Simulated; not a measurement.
# La7, a composed functional: a self-consistent calculation at fixed positions

Program: an electronic-structure code (development build), plane waves with its own PAW datasets. The cell is a crystal's, with a point defect. It was generated, and needn't be a real material.

## Input

Lengths are in Å, energies in eV and positions fractional. Keys for the starting density, mixing and convergence are left out.

```yaml
crystal:
  lattice:
    - [0.059011, 5.179973, 5.202518]
    - [5.216641, 0.072044, 5.189485]
    - [5.221168, 5.171467, 0.067517]
  atoms:
    - { symbol: La, position: [0.004185, 0.983642, 0.001037] }
    - { symbol: La, position: [0.017555, 0.008765, 0.460804] }
    - { symbol: La, position: [0.99412, 0.513242, 0.968194] }
    - { symbol: La, position: [0.994329, 0.488225, 0.483066] }
    - { symbol: La, position: [0.491465, 0.993517, 0.525065] }
    - { symbol: La, position: [0.497623, 0.487583, 0.011] }
    - { symbol: La, position: [0.506209, 0.504975, 0.464811] }
kpoints:
  mp_grid: { grid: [3, 3, 3], shift: [0.0, 0.0, 0.5] }
magnetization:
  spin_polarized: false
scf:
  occupations: { method: fermi_dirac }
  lower_state_search: "off"
hamiltonian:
  pseudopotentials: { kind: paw }
  xc: { exchange: r2scan, correlation: pbe }
basis:
  ecutwfc: 500
```

## Result

- Free energy: -43845.7542 eV per cell, -6263.6792 eV per atom (its zero depends on the PAW datasets)
- Energy extrapolated to zero smearing: -43845.5616 eV per cell
- Valence electrons: 77
- k-points at the start of the run: 14
- Spin: not polarised

Electrons near each atom are the smooth valence density's integral over a sphere (radii in Å: La 1.40). The spheres may overlap, only waves up to 11 Å⁻¹ are summed, and the values aren't ionic charges.

| Atom | Electrons |
|---|---|
| La 1 | 8.28 |
| La 2 | 8.28 |
| La 3 | 8.27 |
| La 4 | 8.33 |
| La 5 | 8.28 |
| La 6 | 8.29 |
| La 7 | 8.28 |

Long-wave Fourier components of the smooth valence density, as its integral over the cell times exp(-iG·r), in electrons:

| h k l | d, Å | Re | Im |
|---|---|---|---|
| 1 1 1 | 6.039 | 8.29 | -1.16 |
| 1 0 0 | 5.948 | 8.16 | -0.78 |
| 0 0 1 | 5.934 | -7.78 | -2.41 |
| 0 1 0 | 5.927 | -8.17 | 0.41 |
| 0 1 1 | 5.189 | -7.49 | 2.04 |
| 1 1 0 | 5.162 | 7.34 | -1.68 |
| 1 0 1 | 5.139 | 7.16 | 0.41 |
| 1 2 1 | 3.679 | 5.24 | -0.39 |
| 1 1 2 | 3.674 | 5.16 | 1.35 |
| 2 1 1 | 3.670 | -5.21 | 1.12 |
| 1 0 -1 | 3.640 | 5.01 | 0.57 |
| 1 -1 0 | 3.629 | 4.96 | -1.78 |
| 0 1 -1 | 3.614 | -4.57 | 0.27 |
| 1 2 2 | 3.149 | 3.68 | 3.78 |

This state isn't known to be the ground state.
